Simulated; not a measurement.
# La3In, PBE: a self-consistent calculation at fixed positions

Program: an electronic-structure code (development build), plane waves with its own PAW datasets. The cell is a known structure type with other elements put in, then strained and with its atoms displaced. It was generated, and needn't be a real material.

## Input

Lengths are in Å, energies in eV and positions fractional. Keys for the starting density, mixing and convergence are left out.

```yaml
crystal:
  lattice:
    - [5.058205, -0.026435, -0.097097]
    - [-0.026435, 5.139321, -0.02685]
    - [-0.097097, -0.02685, 5.135349]
  atoms:
    - { symbol: La, position: [0.979617, 0.529882, 0.472042] }
    - { symbol: La, position: [0.454437, 0.069355, 0.517361] }
    - { symbol: La, position: [0.359481, 0.471663, 0.989701] }
    - { symbol: In, position: [0.050342, 0.003933, 0.900487] }
kpoints:
  mp_grid: { grid: [4, 4, 4], shift: [0.5, 0.5, 0.0] }
magnetization:
  spin_polarized: false
scf:
  occupations: { method: fermi_dirac }
  lower_state_search: "off"
hamiltonian:
  pseudopotentials: { kind: paw }
  xc: pbe
basis:
  ecutwfc: 420
```

## Result

- Free energy: -24347.7954 eV per cell, -6086.9489 eV per atom (its zero depends on the PAW datasets)
- Energy extrapolated to zero smearing: -24347.7183 eV per cell
- Valence electrons: 46
- k-points at the start of the run: 32
- Spin: not polarised

Electrons near each atom are the smooth valence density's integral over a sphere (radii in Å: La 1.40, In 1.40). The spheres may overlap, only waves up to 11 Å⁻¹ are summed, and the values aren't ionic charges.

| Atom | Electrons |
|---|---|
| La 1 | 8.33 |
| La 2 | 8.35 |
| La 3 | 8.42 |
| In 4 | 11.64 |

Long-wave Fourier components of the smooth valence density, as its integral over the cell times exp(-iG·r), in electrons:

| h k l | d, Å | Re | Im |
|---|---|---|---|
| 0 1 0 | 5.139 | 2.64 | -3.37 |
| 0 0 1 | 5.132 | 1.27 | 6.26 |
| 1 0 0 | 5.055 | 5.59 | -10.3 |
| 1 0 -1 | 3.672 | 1.16 | -8.72 |
| 0 1 -1 | 3.651 | 1.73 | -6.10 |
| 1 -1 0 | 3.623 | 3.58 | -4.17 |
| 0 1 1 | 3.612 | 2.95 | 6.35 |
| 1 1 0 | 3.585 | 0.42 | 2.70 |
| 1 0 1 | 3.535 | 5.47 | -2.09 |
| 1 -1 -1 | 2.988 | 14.2 | -0.18 |
| 1 1 -1 | 2.988 | 14.1 | -3.97 |
| 1 -1 1 | 2.933 | 16.2 | 9.02 |
| 1 1 1 | 2.892 | 15.8 | 4.78 |
| 0 2 0 | 2.569 | 13.8 | -2.60 |

This state isn't known to be the ground state.
